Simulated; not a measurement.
# NaMnO2, ωPBEh: a self-consistent calculation at fixed positions

Program: an electronic-structure code (development build), plane waves with its own PAW datasets. The cell is a known structure type with other elements put in, at an estimated volume. It was generated, and needn't be a real material.

## Input

Lengths are in Å, energies in eV and positions fractional. Keys for the starting density, mixing and convergence are left out.

```yaml
crystal:
  lattice:
    - [0.838308, -2.989367, 0.0]
    - [0.0, 1.612223, -2.653263]
    - [4.910852, 2.989367, 0.0]
  atoms:
    - { symbol: Na, position: [0.0, 0.0, 0.0] }
    - { symbol: Mn, position: [0.5, 0.5, 0.5], spin: 4.5 }
    - { symbol: O, position: [0.222, 0.778, 0.666] }
    - { symbol: O, position: [0.778, 0.222, 0.334] }
kpoints:
  mp_grid: { grid: [7, 7, 4], shift: [0, 0, 0] }
magnetization:
  spin_polarized: true
scf:
  occupations: { method: fermi_dirac }
hamiltonian:
  pseudopotentials: { kind: paw }
  xc: wpbeh
basis:
  ecutwfc: 420
```

## Result

- Free energy: -6522.3106 eV per cell, -1630.5777 eV per atom (its zero depends on the PAW datasets)
- Energy extrapolated to zero smearing: -6522.3029 eV per cell
- Valence electrons: 36
- k-points at the start of the run: 60
- Spin: collinear
- Total spin moment of the cell: about 4.0 μB

Electrons near each atom are the smooth valence density's integral over a sphere (radii in Å: Na 1.40, Mn 1.40, O 0.95). The spheres may overlap, only waves up to 11 Å⁻¹ are summed, and the values aren't ionic charges. The spin moments are the program's own, from other spheres that don't overlap.

| Atom | Electrons | Spin moment, μB |
|---|---|---|
| Na 1 | 8.33 | 0.01 |
| Mn 2 | 14.96 | 3.54 |
| O 3 | 5.74 | -0.03 |
| O 4 | 5.74 | -0.03 |

Long-wave Fourier components of the smooth valence density, as the integral over the cell of the density times exp(-iG·r), in electrons:

| h k l | d, Å | Re | Im |
|---|---|---|---|
| 0 0 1 | 5.463 | -10.7 | 0.00 |
| 0 0 2 | 2.731 | 11.8 | 0.00 |
| 1 0 0 | 2.653 | -1.69 | 0.00 |
| 0 1 0 | 2.653 | -1.69 | 0.00 |
| 1 -1 -1 | 2.653 | -1.69 | 0.00 |
| 1 -1 0 | 2.555 | 7.87 | 0.00 |
| 0 1 1 | 2.555 | 7.87 | 0.00 |
| 1 0 -1 | 2.555 | 7.87 | 0.00 |
| 1 0 1 | 2.248 | 19.6 | 0.00 |
| 0 1 -1 | 2.248 | 19.6 | 0.00 |
| 1 -1 -2 | 2.248 | 19.6 | 0.00 |
| 1 0 -2 | 2.079 | 2.58 | 0.00 |
| 1 -1 1 | 2.079 | 2.58 | 0.00 |
| 0 1 2 | 2.079 | 2.58 | 0.00 |

This state isn't known to be the ground state.
